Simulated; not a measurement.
# Tb2Cu2Sb4, a composed functional: a self-consistent calculation at fixed positions

Program: an electronic-structure code (development build), plane waves with its own PAW datasets. The cell is strained, with displaced atoms. It was generated, and needn't be a real material.

## Input

Lengths are in Å, energies in eV and positions fractional. Keys for the starting density, mixing and convergence are left out.

```yaml
crystal:
  lattice:
    - [4.219936, -0.013691, -0.034714]
    - [-0.013691, 4.161817, 0.006557]
    - [-0.080646, 0.015233, 9.663625]
  atoms:
    - { symbol: Tb, position: [0.237292, 0.273471, 0.709094] }
    - { symbol: Tb, position: [0.715828, 0.707463, 0.256527] }
    - { symbol: Cu, position: [0.793242, 0.216877, 0.999313] }
    - { symbol: Cu, position: [0.296879, 0.711824, 0.015019] }
    - { symbol: Sb, position: [0.747699, 0.293004, 0.500239] }
    - { symbol: Sb, position: [0.294866, 0.805991, 0.480267] }
    - { symbol: Sb, position: [0.213664, 0.266892, 0.188063] }
    - { symbol: Sb, position: [0.758903, 0.718166, 0.890963] }
kpoints:
  mp_grid: { grid: [4, 4, 2], shift: [0.5, 0.0, 0.5] }
magnetization:
  spin_polarized: false
scf:
  occupations: { method: fermi_dirac }
  lower_state_search: "off"
hamiltonian:
  pseudopotentials: { kind: paw }
  xc: { exchange: { b88: 0.84, pbe: 0.16 }, correlation: pbe }
basis:
  ecutwfc: 420
```

## Result

- Free energy: -59202.6654 eV per cell, -7400.3332 eV per atom (its zero depends on the PAW datasets)
- Energy extrapolated to zero smearing: -59201.8790 eV per cell
- Valence electrons: 136
- k-points at the start of the run: 16
- Spin: not polarised

Electrons near each atom are the smooth valence density's integral over a sphere (radii in Å: Tb 1.40, Cu 1.40, Sb 1.40). The spheres may overlap, only waves up to 11 Å⁻¹ are summed, and the values aren't ionic charges.

| Atom | Electrons |
|---|---|
| Tb 1 | 16.96 |
| Tb 2 | 17.12 |
| Cu 3 | 18.94 |
| Cu 4 | 18.88 |
| Sb 5 | 13.36 |
| Sb 6 | 13.33 |
| Sb 7 | 13.35 |
| Sb 8 | 13.55 |

Long-wave Fourier components of the smooth valence density, as its integral over the cell times exp(-iG·r), in electrons:

| h k l | d, Å | Re | Im |
|---|---|---|---|
| 0 0 1 | 9.663 | 19.7 | -8.11 |
| 0 0 2 | 4.831 | 22.4 | -3.12 |
| 1 0 0 | 4.219 | -2.43 | 0.62 |
| 0 1 0 | 4.162 | -8.98 | -0.85 |
| 1 0 -1 | 3.890 | -3.55 | 3.95 |
| 1 0 1 | 3.844 | 11.5 | 9.90 |
| 0 1 1 | 3.827 | 10.0 | 8.45 |
| 0 1 -1 | 3.818 | -15.3 | 5.80 |
| 0 0 3 | 3.221 | 8.46 | 8.24 |
| 1 0 -2 | 3.204 | 20.7 | 9.47 |
| 0 1 2 | 3.158 | -16.3 | 7.19 |
| 1 0 2 | 3.152 | -25.5 | 6.46 |
| 0 1 -2 | 3.148 | 26.9 | 5.32 |
| 1 -1 0 | 2.973 | -3.02 | 13.7 |

This state isn't known to be the ground state.
